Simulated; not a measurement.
# InB2H6Mg, a composed functional: a self-consistent calculation at fixed positions

Program: an electronic-structure code (development build), plane waves with its own PAW datasets. The cell is a known structure type with other elements put in, at an estimated volume. It was generated, and needn't be a real material.

## Input

Lengths are in Å, energies in eV and positions fractional. Keys for the starting density, mixing and convergence are left out.

```yaml
crystal:
  lattice:
    - [2.322964, 4.02349, 0.0]
    - [-2.322964, 4.02349, 0.0]
    - [-2.322964, 1.34116, 4.912099]
  atoms:
    - { symbol: In, position: [0.5, 0.0, 0.5] }
    - { symbol: B, position: [0.27, 0.46, 0.81] }
    - { symbol: B, position: [0.73, 0.54, 0.19] }
    - { symbol: H, position: [0.524, 0.243, 0.735] }
    - { symbol: H, position: [0.233, 0.789, 0.735] }
    - { symbol: H, position: [0.978, 0.498, 0.735] }
    - { symbol: H, position: [0.476, 0.757, 0.265] }
    - { symbol: H, position: [0.767, 0.211, 0.265] }
    - { symbol: H, position: [0.022, 0.502, 0.265] }
    - { symbol: Mg, position: [0.0, 0.0, 0.0] }
kpoints:
  mp_grid: { grid: [5, 5, 4], shift: [0.0, 0.0, 0.0] }
magnetization:
  spin_polarized: false
scf:
  occupations: { method: tetrahedron }
  lower_state_search: "off"
hamiltonian:
  pseudopotentials: { kind: paw }
  xc: { exchange: r2scan, correlation: pbe }
basis:
  ecutwfc: 500
```

## Result

- Free energy: -7942.8801 eV per cell, -794.2880 eV per atom (its zero depends on the PAW datasets)
- Valence electrons: 35
- k-points at the start of the run: 51
- Spin: not polarised

Electrons near each atom are the smooth valence density's integral over a sphere (radii in Å: In 1.40, B 1.15, H 0.66, Mg 1.40). The spheres may overlap, only waves up to 11 Å⁻¹ are summed, and the values aren't ionic charges.

| Atom | Electrons |
|---|---|
| In 1 | 11.44 |
| B 2 | 2.93 |
| B 3 | 2.93 |
| H 4 | 0.74 |
| H 5 | 0.74 |
| H 6 | 0.74 |
| H 7 | 0.74 |
| H 8 | 0.74 |
| H 9 | 0.74 |
| Mg 10 | 8.72 |

Long-wave Fourier components of the smooth valence density, as its integral over the cell times exp(-iG·r), in electrons:

| h k l | d, Å | Re | Im |
|---|---|---|---|
| 0 0 1 | 4.912 | -0.60 | 0.00 |
| 0 1 1 | 3.881 | -1.78 | 0.00 |
| 1 0 0 | 3.881 | -1.78 | 0.00 |
| 1 1 0 | 3.881 | -1.78 | 0.00 |
| 0 1 0 | 3.531 | 11.5 | 0.00 |
| 1 0 -1 | 3.531 | 11.5 | 0.00 |
| 1 1 1 | 3.531 | 11.5 | 0.00 |
| 0 1 2 | 2.717 | 16.4 | 0.00 |
| 1 0 1 | 2.717 | 16.4 | 0.00 |
| 1 1 -1 | 2.717 | 16.4 | 0.00 |
| 0 0 2 | 2.456 | 8.25 | 0.00 |
| 1 1 2 | 2.378 | -0.54 | 0.00 |
| 0 1 -1 | 2.378 | -0.54 | 0.00 |
| 1 0 -2 | 2.378 | -0.53 | 0.00 |

This state isn't known to be the ground state.
